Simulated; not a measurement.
# Lu2Si2Au2, a composed functional: a self-consistent calculation at fixed positions

Program: an electronic-structure code (development build), plane waves with its own PAW datasets. The cell is strained, with displaced atoms. It was generated, and needn't be a real material.

## Input

Lengths are in Å, energies in eV and positions fractional. Keys for the starting density, mixing and convergence are left out.

```yaml
crystal:
  lattice:
    - [2.172034, 3.807242, -0.020347]
    - [-2.103837, 3.767868, 0.009685]
    - [-0.05033, -0.010317, 7.09592]
  atoms:
    - { symbol: Lu, position: [0.09131, 0.962117, 0.005474] }
    - { symbol: Lu, position: [0.916683, 0.103073, 0.48821] }
    - { symbol: Si, position: [0.290251, 0.244371, 0.297535] }
    - { symbol: Si, position: [0.327733, 0.333059, 0.70372] }
    - { symbol: Au, position: [0.615513, 0.677634, 0.254626] }
    - { symbol: Au, position: [0.611822, 0.66209, 0.770914] }
kpoints:
  mp_grid: { grid: [3, 3, 2], shift: [0, 0, 0] }
magnetization:
  spin_polarized: false
scf:
  occupations: { method: gaussian, width: 0.018 }
hamiltonian:
  pseudopotentials: { kind: paw }
  xc:
    exchange: pbe
    correlation: pbe
    exx: [{ coeff: 0.154, omega: 1.014 }, { coeff: 0.045 }]
basis:
  ecutwfc: 420
```

## Result

The hybrid ran on the mesh above. Its free energy and density were then corrected to a 5×5×3 mesh, by adding the change that a PBE run showed between the two meshes.

- Free energy: -57037.7447 eV per cell, -9506.2908 eV per atom (its zero depends on the PAW datasets)
- Valence electrons: 96
- k-points at the start of the run: 10
- Spin: not polarised

Electrons near each atom are the smooth valence density's integral over a sphere (radii in Å: Lu 1.40, Si 1.40, Au 1.40). The spheres may overlap, only waves up to 11 Å⁻¹ are summed, and the values aren't ionic charges.

| Atom | Electrons |
|---|---|
| Lu 1 | 22.98 |
| Lu 2 | 23.16 |
| Si 3 | 4.04 |
| Si 4 | 3.53 |
| Au 5 | 18.32 |
| Au 6 | 18.15 |

Long-wave Fourier components of the smooth valence density, as the integral over the cell of the density times exp(-iG·r), in electrons:

| h k l | d, Å | Re | Im |
|---|---|---|---|
| 0 0 1 | 7.095 | -0.08 | -2.62 |
| 1 1 0 | 3.787 | 28.9 | -34.0 |
| 1 0 0 | 3.752 | 10.6 | 13.9 |
| 0 1 0 | 3.694 | 19.8 | 13.6 |
| 0 0 2 | 3.548 | 8.53 | 5.77 |
| 1 1 -1 | 3.345 | 0.66 | -5.71 |
| 1 1 1 | 3.337 | -1.43 | -5.26 |
| 1 0 -1 | 3.336 | -1.68 | -15.2 |
| 1 0 1 | 3.298 | -0.74 | -19.4 |
| 0 1 1 | 3.291 | 2.43 | 13.6 |
| 0 1 -1 | 3.262 | 2.80 | 20.4 |
| 1 0 -2 | 2.596 | 45.5 | -11.5 |
| 1 1 -2 | 2.592 | 31.5 | 11.2 |
| 1 1 2 | 2.586 | 38.2 | 12.3 |

This state isn't known to be the ground state.
